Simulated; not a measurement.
# Sm2Sb2, PBE: a self-consistent calculation at fixed positions

Program: an electronic-structure code (development build), plane waves with its own PAW datasets. The cell is a known structure type with other elements put in, at an estimated volume. It was generated, and needn't be a real material.

## Input

Lengths are in Å, energies in eV and positions fractional. Keys for the starting density, mixing and convergence are left out.

```yaml
crystal:
  lattice:
    - [6.45138321, 3.2256916, 3.2256916]
    - [3.2256916, 6.45138321, 3.2256916]
    - [3.2256916, 3.2256916, 6.45138321]
  atoms:
    - { symbol: Sm, position: [0.0, 0.0, 0.0], spin: 5.0 }
    - { symbol: Sm, position: [0.5, 0.5, 0.5], spin: -5.0 }
    - { symbol: Sb, position: [0.25, 0.25, 0.25] }
    - { symbol: Sb, position: [0.75, 0.75, 0.75] }
kpoints:
  mp_grid: { grid: [5, 5, 5], shift: [0.5, 0.5, 0.5] }
magnetization:
  spin_polarized: true
scf:
  occupations: { method: gaussian, width: 0.0153 }
hamiltonian:
  pseudopotentials: { kind: paw }
  xc: pbe
basis:
  ecutwfc: 420
```

## Result

- Free energy: -29461.8541 eV per cell, -7365.4635 eV per atom (its zero depends on the PAW datasets)
- Energy extrapolated to zero smearing: -29461.8522 eV per cell
- Valence electrons: 62
- k-points at the start of the run: 19
- Spin: collinear
- Total spin moment of the cell: about 0.0 μB

Electrons near each atom are the smooth valence density's integral over a sphere (radii in Å: Sm 1.40, Sb 1.40). The spheres may overlap, only waves up to 11 Å⁻¹ are summed, and the values aren't ionic charges. The spin moments are the program's own, from other spheres that don't overlap.

| Atom | Electrons | Spin moment, μB |
|---|---|---|
| Sm 1 | 13.67 | 5.55 |
| Sm 2 | 13.67 | -5.56 |
| Sb 3 | 13.20 | -0.01 |
| Sb 4 | 13.20 | -0.01 |

Long-wave Fourier components of the smooth valence density, as its integral over the cell times exp(-iG·r), in electrons:

| h k l | d, Å | Re | Im |
|---|---|---|---|
| 0 1 1 | 3.725 | -0.19 | 0.00 |
| 1 0 1 | 3.725 | -0.19 | 0.00 |
| 1 1 0 | 3.725 | -0.19 | 0.00 |
| 2 2 2 | 3.725 | -0.19 | 0.00 |
| 1 1 2 | 3.226 | 37.4 | 0.00 |
| 1 2 1 | 3.226 | 37.4 | 0.00 |
| 2 1 1 | 3.226 | 37.4 | 0.00 |
| 0 1 -1 | 2.281 | 26.3 | 0.00 |
| 1 0 -1 | 2.281 | 26.3 | 0.00 |
| 1 -1 0 | 2.281 | 26.3 | 0.00 |
| 2 3 3 | 2.281 | 26.3 | 0.00 |
| 3 2 3 | 2.281 | 26.3 | 0.00 |
| 3 3 2 | 2.281 | 26.3 | 0.00 |
| 0 0 2 | 1.945 | -1.28 | 0.00 |

A later search on this cell and these settings reached a state 2.5 meV per atom lower, so the state above isn't the ground state. An open f shell has many self-consistent states, and a run often ends in a higher one.
